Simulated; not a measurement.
# ScS, HSE06: a self-consistent calculation at fixed positions

Program: an electronic-structure code (development build), plane waves with its own PAW datasets. The system is an isolated atom, molecule or cluster in a periodic box.

## Input

Lengths are in Å, energies in eV and positions fractional. Keys for the starting density, mixing and convergence are left out.

```yaml
crystal:
  lattice:
    - [10.530025, 0.0, 0.0]
    - [0.0, 10.530025, 0.0]
    - [0.0, 0.0, 10.530025]
  atoms:
    - { symbol: Sc, position: [0.5, 0.5, 0.374689912], spin: 0.5 }
    - { symbol: S, position: [0.5, 0.5, 0.625310088], spin: 0.5 }
kpoints:
  mp_grid: { grid: [1, 1, 1], shift: [0, 0, 0] }
magnetization:
  spin_polarized: true
scf:
  occupations: { method: fermi_dirac }
hamiltonian:
  pseudopotentials: { kind: paw }
  xc: hse06
basis:
  ecutwfc: 420
```

## Result

- Free energy: -3035.4291 eV per cell, -1517.7146 eV per atom (its zero depends on the PAW datasets)
- Valence electrons: 17
- Spin: collinear
- Total spin moment of the cell: about 1.0 μB

Electrons near each atom are the smooth valence density's integral over a sphere (radii in Å: Sc 1.40, S 1.32). The spheres may overlap, only waves up to 11 Å⁻¹ are summed, and the values aren't ionic charges. The spin moments are the program's own, from other spheres that don't overlap.

| Atom | Electrons | Spin moment, μB |
|---|---|---|
| Sc 1 | 9.22 | 0.60 |
| S 2 | 5.03 | -0.21 |

Long-wave Fourier components of the smooth valence density, as its integral over the cell times exp(-iG·r), in electrons:

| h k l | d, Å | Re | Im |
|---|---|---|---|
| 0 0 1 | 10.530 | -11.4 | -2.48 |
| 0 1 0 | 10.530 | -15.9 | 0.00 |
| 1 0 0 | 10.530 | -15.9 | 0.00 |
| 0 1 1 | 7.446 | 10.7 | 2.52 |
| 0 1 -1 | 7.446 | 10.7 | -2.52 |
| 1 0 1 | 7.446 | 10.7 | 2.52 |
| 1 0 -1 | 7.446 | 10.7 | -2.52 |
| 1 1 0 | 7.446 | 15.1 | 0.00 |
| 1 -1 0 | 7.446 | 14.9 | 0.00 |
| 1 1 1 | 6.080 | -10.2 | -2.63 |
| 1 1 -1 | 6.080 | -10.2 | 2.63 |
| 1 -1 1 | 6.080 | -10.1 | -2.49 |
| 1 -1 -1 | 6.080 | -10.1 | 2.49 |
| 0 0 2 | 5.265 | 0.35 | 3.54 |

This state isn't known to be the ground state.
